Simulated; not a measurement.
# Ga2CaAl2Sn, r2SCAN: a self-consistent calculation at fixed positions

Program: an electronic-structure code (development build), plane waves with its own PAW datasets. The cell is a crystal's, with a point defect. It was generated, and needn't be a real material.

## Input

Lengths are in Å, energies in eV and positions fractional. Keys for the starting density, mixing and convergence are left out.

```yaml
crystal:
  lattice:
    - [-0.019571, 4.665454, 0.020484]
    - [4.65413, -0.019571, -0.003376]
    - [2.321626, 2.29657, -5.983351]
  atoms:
    - { symbol: Ga, position: [0.446233, 0.381654, 0.203218] }
    - { symbol: Ga, position: [0.565936, 0.614051, 0.753179] }
    - { symbol: Ca, position: [0.965802, 0.996449, 0.035957] }
    - { symbol: Al, position: [0.762341, 0.214897, 0.519812] }
    - { symbol: Al, position: [0.232294, 0.749376, 0.5108] }
    - { symbol: Sn, position: [0.128267, 0.24037, 0.60394] }
kpoints:
  mp_grid: { grid: [4, 4, 3], shift: [0.0, 0.5, 0.5] }
magnetization:
  spin_polarized: false
scf:
  occupations: { method: fermi_dirac }
  lower_state_search: "off"
hamiltonian:
  pseudopotentials: { kind: paw }
  xc: r2scan
basis:
  ecutwfc: 500
```

## Result

- Free energy: -16515.3976 eV per cell, -2752.5663 eV per atom (its zero depends on the PAW datasets)
- Energy extrapolated to zero smearing: -16515.3365 eV per cell
- Valence electrons: 56
- k-points at the start of the run: 24
- Spin: not polarised

Electrons near each atom are the smooth valence density's integral over a sphere (radii in Å: Ga 1.40, Ca 1.40, Al 1.40, Sn 1.40). The spheres may overlap, only waves up to 11 Å⁻¹ are summed, and the values aren't ionic charges.

| Atom | Electrons |
|---|---|
| Ga 1 | 12.05 |
| Ga 2 | 12.00 |
| Ca 3 | 8.47 |
| Al 4 | 2.69 |
| Al 5 | 2.36 |
| Sn 6 | 13.17 |

Long-wave Fourier components of the smooth valence density, as its integral over the cell times exp(-iG·r), in electrons:

| h k l | d, Å | Re | Im |
|---|---|---|---|
| 0 0 1 | 5.992 | -1.84 | 6.31 |
| 1 0 0 | 4.360 | -5.41 | -5.32 |
| 0 1 1 | 4.340 | -3.77 | 4.75 |
| 0 1 0 | 4.336 | -7.86 | -10.5 |
| 1 0 1 | 4.335 | -5.21 | 9.41 |
| 1 -1 0 | 3.309 | 29.2 | 6.19 |
| 1 1 1 | 3.281 | 31.3 | 3.60 |
| 1 0 -1 | 3.047 | 0.58 | 2.81 |
| 0 1 2 | 3.033 | 6.09 | -2.29 |
| 0 1 -1 | 3.029 | 9.74 | 6.32 |
| 1 0 2 | 3.021 | 15.1 | -5.09 |
| 0 0 2 | 2.996 | -8.73 | -15.3 |
| 1 -1 -1 | 2.905 | 12.7 | -7.33 |
| 1 -1 1 | 2.888 | -5.28 | -1.08 |

This state isn't known to be the ground state.
